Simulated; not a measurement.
# TbO2, PBE +U: a self-consistent calculation at fixed positions

Program: an electronic-structure code (development build), plane waves with its own PAW datasets. The cell is a known structure type with other elements put in, at an estimated volume. It was generated, and needn't be a real material.

## Input

Lengths are in Å, energies in eV and positions fractional. Keys for the starting density, mixing and convergence are left out.

```yaml
crystal:
  lattice:
    - [0.0, 2.58087436, 2.58087436]
    - [2.58087436, 0.0, 2.58087436]
    - [2.58087436, 2.58087436, 0.0]
  atoms:
    - { symbol: Tb, position: [0.0, 0.0, 0.0], spin: 7.0 }
    - { symbol: O, position: [0.25, 0.25, 0.25] }
    - { symbol: O, position: [0.75, 0.75, 0.75] }
kpoints:
  mp_grid: { grid: [6, 6, 6], shift: [0.0, 0.0, 0.0] }
magnetization:
  spin_polarized: true
scf:
  occupations: { method: gaussian, width: 0.0166 }
hamiltonian:
  pseudopotentials: { kind: paw }
  xc: pbe
  hubbard:
    projectors: all-electron-ortho-atomic
    sites: [{ species: Tb, l: f, u_eff: 3.97 }]
basis:
  ecutwfc: 420
```

## Result

- Free energy: -11081.3313 eV per cell, -3693.7771 eV per atom (its zero depends on the PAW datasets)
- Energy extrapolated to zero smearing: -11081.3313 eV per cell
- Valence electrons: 31
- k-points at the start of the run: 16
- Spin: collinear
- Total spin moment of the cell: about 7.0 μB

Electrons near each atom are the smooth valence density's integral over a sphere (radii in Å: Tb 1.40, O 0.95). The spheres may overlap, only waves up to 11 Å⁻¹ are summed, and the values aren't ionic charges. The spin moments are the program's own, from other spheres that don't overlap.

| Atom | Electrons | Spin moment, μB |
|---|---|---|
| Tb 1 | 16.99 | 6.41 |
| O 2 | 5.77 | 0.23 |
| O 3 | 5.77 | 0.23 |

Eigenvalues of the Hubbard occupation matrices (spin up; spin down):

- Tb 1 4f: 1.00 1.00 1.00 1.00 1.00 1.00 1.00; 0.03 0.03 0.03 0.09 0.09 0.09 0.28

Long-wave Fourier components of the smooth valence density, as its integral over the cell times exp(-iG·r), in electrons:

| h k l | d, Å | Re | Im |
|---|---|---|---|
| 0 0 1 | 2.980 | 11.3 | 0.00 |
| 0 1 0 | 2.980 | 11.3 | 0.00 |
| 1 0 0 | 2.980 | 11.3 | 0.00 |
| 1 1 1 | 2.980 | 11.3 | 0.00 |
| 0 1 1 | 2.581 | 1.83 | 0.00 |
| 1 0 1 | 2.581 | 1.83 | 0.00 |
| 1 1 0 | 2.581 | 1.83 | 0.00 |
| 0 1 -1 | 1.825 | 11.8 | 0.00 |
| 1 0 -1 | 1.825 | 11.8 | 0.00 |
| 1 1 2 | 1.825 | 11.8 | 0.00 |
| 1 2 1 | 1.825 | 11.8 | 0.00 |
| 1 -1 0 | 1.825 | 11.8 | 0.00 |
| 2 1 1 | 1.825 | 11.8 | 0.00 |
| 0 1 2 | 1.556 | 4.83 | 0.00 |

This state isn't known to be the ground state. An open f shell has many self-consistent states, and a run often ends in a higher one.
